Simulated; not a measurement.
# AuZn2Cu, a composed functional +U: a self-consistent calculation at fixed positions

Program: an electronic-structure code (development build), plane waves with its own PAW datasets. The cell is strained, with displaced atoms. It was generated, and needn't be a real material.

## Input

Lengths are in Å, energies in eV and positions fractional. Keys for the starting density, mixing and convergence are left out.

```yaml
crystal:
  lattice:
    - [0.005786, 3.194667, 3.027989]
    - [3.238425, -0.032251, 3.066026]
    - [3.176568, 3.170848, 0.029606]
  atoms:
    - { symbol: Au, position: [0.010977, 0.984707, 0.984475] }
    - { symbol: Zn, position: [0.247258, 0.243836, 0.25906] }
    - { symbol: Zn, position: [0.738679, 0.746871, 0.741516] }
    - { symbol: Cu, position: [0.493874, 0.50016, 0.488612] }
kpoints:
  mp_grid: { grid: [5, 5, 5], shift: [0.5, 0.0, 0.0] }
magnetization:
  spin_polarized: false
scf:
  occupations: { method: cold, width: 0.2731 }
  lower_state_search: "off"
hamiltonian:
  pseudopotentials: { kind: paw }
  xc:
    exchange: { pbe: { weight: 1.0, kappa: 0.798, mu: 0.1501 } }
    correlation: lda
  hubbard:
    projectors: all-electron-ortho-atomic
    sites: [{ species: Cu, l: d, u_eff: 1.79 }]
basis:
  ecutwfc: 420
```

## Result

- Free energy: -26398.3425 eV per cell, -6599.5856 eV per atom (its zero depends on the PAW datasets)
- Energy extrapolated to zero smearing: -26398.3452 eV per cell
- Valence electrons: 62
- k-points at the start of the run: 63
- Spin: not polarised

Electrons near each atom are the smooth valence density's integral over a sphere (radii in Å: Au 1.40, Zn 1.40, Cu 1.40). The spheres may overlap, only waves up to 11 Å⁻¹ are summed, and the values aren't ionic charges.

| Atom | Electrons |
|---|---|
| Au 1 | 17.96 |
| Zn 2 | 11.29 |
| Zn 3 | 11.29 |
| Cu 4 | 18.40 |

Eigenvalues of the Hubbard occupation matrices (for one spin):

- Cu 4 3d: 0.98 0.99 0.99 0.99 0.99

Long-wave Fourier components of the smooth valence density, as its integral over the cell times exp(-iG·r), in electrons:

| h k l | d, Å | Re | Im |
|---|---|---|---|
| 0 1 0 | 3.679 | -2.03 | 1.33 |
| 1 1 1 | 3.631 | -0.86 | 0.07 |
| 1 0 0 | 3.618 | -2.72 | -1.56 |
| 0 0 1 | 3.584 | -3.27 | 0.19 |
| 0 1 1 | 3.204 | 9.70 | 2.98 |
| 1 0 1 | 3.199 | 9.91 | 1.27 |
| 1 1 0 | 3.032 | 9.57 | -0.38 |
| 1 -1 0 | 2.284 | 35.2 | -0.70 |
| 1 1 2 | 2.244 | 34.2 | 5.05 |
| 1 2 1 | 2.226 | 34.1 | 4.54 |
| 0 1 -1 | 2.203 | 34.1 | -0.48 |
| 2 1 1 | 2.198 | 33.8 | 3.83 |
| 1 0 -1 | 2.179 | 33.7 | -1.11 |
| 0 2 1 | 1.943 | -4.28 | 1.16 |

This state isn't known to be the ground state.
